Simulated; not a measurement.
# Hg2CuHf, r2SCAN: a self-consistent calculation at fixed positions

Program: an electronic-structure code (development build), plane waves with its own PAW datasets. The cell is strained, with displaced atoms. It was generated, and needn't be a real material.

## Input

Lengths are in Å, energies in eV and positions fractional. Keys for the starting density, mixing and convergence are left out.

```yaml
crystal:
  lattice:
    - [-0.004686, 3.515841, 3.492746]
    - [3.546955, -0.014499, 3.502559]
    - [3.550669, 3.529368, -0.018213]
  atoms:
    - { symbol: Hg, position: [0.023151, 0.975574, 0.958609] }
    - { symbol: Hg, position: [0.76757, 0.716803, 0.733682] }
    - { symbol: Cu, position: [0.476413, 0.510063, 0.546632] }
    - { symbol: Hf, position: [0.268896, 0.211525, 0.305821] }
kpoints:
  mp_grid: { grid: [5, 5, 5], shift: [0.5, 0.5, 0.5] }
magnetization:
  spin_polarized: false
scf:
  occupations: { method: methfessel_paxton, width: 0.0135 }
  lower_state_search: "off"
hamiltonian:
  pseudopotentials: { kind: paw }
  xc: r2scan
basis:
  ecutwfc: 500
```

## Result

- Free energy: -50018.4734 eV per cell, -12504.6183 eV per atom (its zero depends on the PAW datasets)
- Energy extrapolated to zero smearing: -50018.4734 eV per cell
- Valence electrons: 85
- k-points at the start of the run: 63
- Spin: not polarised

Electrons near each atom are the smooth valence density's integral over a sphere (radii in Å: Hg 1.40, Cu 1.40, Hf 1.40). The spheres may overlap, only waves up to 11 Å⁻¹ are summed, and the values aren't ionic charges.

| Atom | Electrons |
|---|---|
| Hg 1 | 18.69 |
| Hg 2 | 18.54 |
| Cu 3 | 18.29 |
| Hf 4 | 23.67 |

Long-wave Fourier components of the smooth valence density, as its integral over the cell times exp(-iG·r), in electrons:

| h k l | d, Å | Re | Im |
|---|---|---|---|
| 0 0 1 | 4.089 | -9.45 | 4.79 |
| 0 1 0 | 4.083 | 0.56 | -1.38 |
| 1 0 0 | 4.068 | -1.74 | -9.59 |
| 1 1 1 | 4.061 | 6.44 | 12.2 |
| 0 1 1 | 3.551 | -4.81 | -1.98 |
| 1 0 1 | 3.530 | -1.56 | 8.15 |
| 1 1 0 | 3.507 | -3.20 | -2.29 |
| 1 -1 0 | 2.504 | 47.0 | -8.89 |
| 1 1 2 | 2.503 | 43.2 | -6.20 |
| 1 0 -1 | 2.498 | 46.4 | 2.79 |
| 0 1 -1 | 2.498 | 46.1 | 11.4 |
| 1 2 1 | 2.492 | 46.8 | 5.07 |
| 2 1 1 | 2.478 | 47.9 | -3.68 |
| 0 1 2 | 2.141 | 6.41 | 16.5 |

This state isn't known to be the ground state.
